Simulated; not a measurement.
# Li2Co2Be8, r2SCAN +U: a self-consistent calculation at fixed positions

Program: an electronic-structure code (development build), plane waves with its own PAW datasets. The cell is a known structure type with other elements put in, at an estimated volume. It was generated, and needn't be a real material.

## Input

Lengths are in Å, energies in eV and positions fractional. Keys for the starting density, mixing and convergence are left out.

```yaml
crystal:
  lattice:
    - [5.149634, 0.0, 0.0]
    - [0.0, 4.408085, 0.0]
    - [-2.144326, 0.0, 4.789897]
  atoms:
    - { symbol: Li, position: [0.5, 0.5, 0.0] }
    - { symbol: Li, position: [0.5, 0.0, 0.5] }
    - { symbol: Co, position: [0.0, 0.0, 0.0] }
    - { symbol: Co, position: [0.0, 0.5, 0.5] }
    - { symbol: Be, position: [0.8532, 0.7948, 0.6684] }
    - { symbol: Be, position: [0.1468, 0.2948, 0.8316] }
    - { symbol: Be, position: [0.1468, 0.2052, 0.3316] }
    - { symbol: Be, position: [0.8532, 0.7052, 0.1684] }
    - { symbol: Be, position: [0.3246, 0.6853, 0.6213] }
    - { symbol: Be, position: [0.6754, 0.1853, 0.8787] }
    - { symbol: Be, position: [0.6754, 0.3147, 0.3787] }
    - { symbol: Be, position: [0.3246, 0.8147, 0.1213] }
kpoints:
  mp_grid: { grid: [4, 4, 4], shift: [0.5, 0.0, 0.0] }
magnetization:
  spin_polarized: false
scf:
  occupations: { method: fermi_dirac, width: 0.0389 }
  lower_state_search: "off"
hamiltonian:
  pseudopotentials: { kind: paw }
  xc: r2scan
  hubbard:
    projectors: all-electron-ortho-atomic
    sites: [{ species: Co, l: d, u_eff: 3.9 }]
basis:
  ecutwfc: 500
```

## Result

- Free energy: -11396.7924 eV per cell, -949.7327 eV per atom (its zero depends on the PAW datasets)
- Energy extrapolated to zero smearing: -11396.7842 eV per cell
- Valence electrons: 56
- k-points at the start of the run: 24
- Spin: not polarised

Electrons near each atom are the smooth valence density's integral over a sphere (radii in Å: Li 1.40, Co 1.39, Be 1.31). The spheres may overlap, only waves up to 11 Å⁻¹ are summed, and the values aren't ionic charges.

| Atom | Electrons |
|---|---|
| Li 1 | 3.95 |
| Li 2 | 3.95 |
| Co 3 | 18.16 |
| Co 4 | 18.16 |
| Be 5 | 2.88 |
| Be 6 | 2.88 |
| Be 7 | 2.88 |
| Be 8 | 2.88 |
| Be 9 | 2.79 |
| Be 10 | 2.79 |
| Be 11 | 2.79 |
| Be 12 | 2.79 |

Eigenvalues of the Hubbard occupation matrices (for one spin):

- Co 3 3d: 0.82 0.88 0.91 0.92 0.93
- Co 4 3d: 0.82 0.88 0.91 0.92 0.93

Long-wave Fourier components of the smooth valence density, as its integral over the cell times exp(-iG·r), in electrons:

| h k l | d, Å | Re | Im |
|---|---|---|---|
| 1 0 0 | 4.700 | 26.2 | 0.00 |
| 0 1 1 | 3.244 | 23.2 | 0.00 |
| 0 1 -1 | 3.244 | 23.2 | 0.00 |
| 1 1 0 | 3.215 | 0.14 | 0.00 |
| 1 -1 0 | 3.215 | -0.14 | 0.00 |
| 1 1 -1 | 3.101 | 30.6 | 0.00 |
| 1 -1 -1 | 3.101 | 30.6 | 0.00 |
| 1 0 -2 | 2.608 | 20.1 | 0.00 |
| 0 0 2 | 2.395 | 25.0 | 0.00 |
| 1 1 1 | 2.380 | 24.7 | 0.00 |
| 1 -1 1 | 2.380 | 24.7 | 0.00 |
| 2 0 0 | 2.350 | 24.4 | 0.00 |
| 1 1 -2 | 2.245 | 0.17 | 0.00 |
| 1 -1 -2 | 2.245 | -0.17 | 0.00 |

This state isn't known to be the ground state.
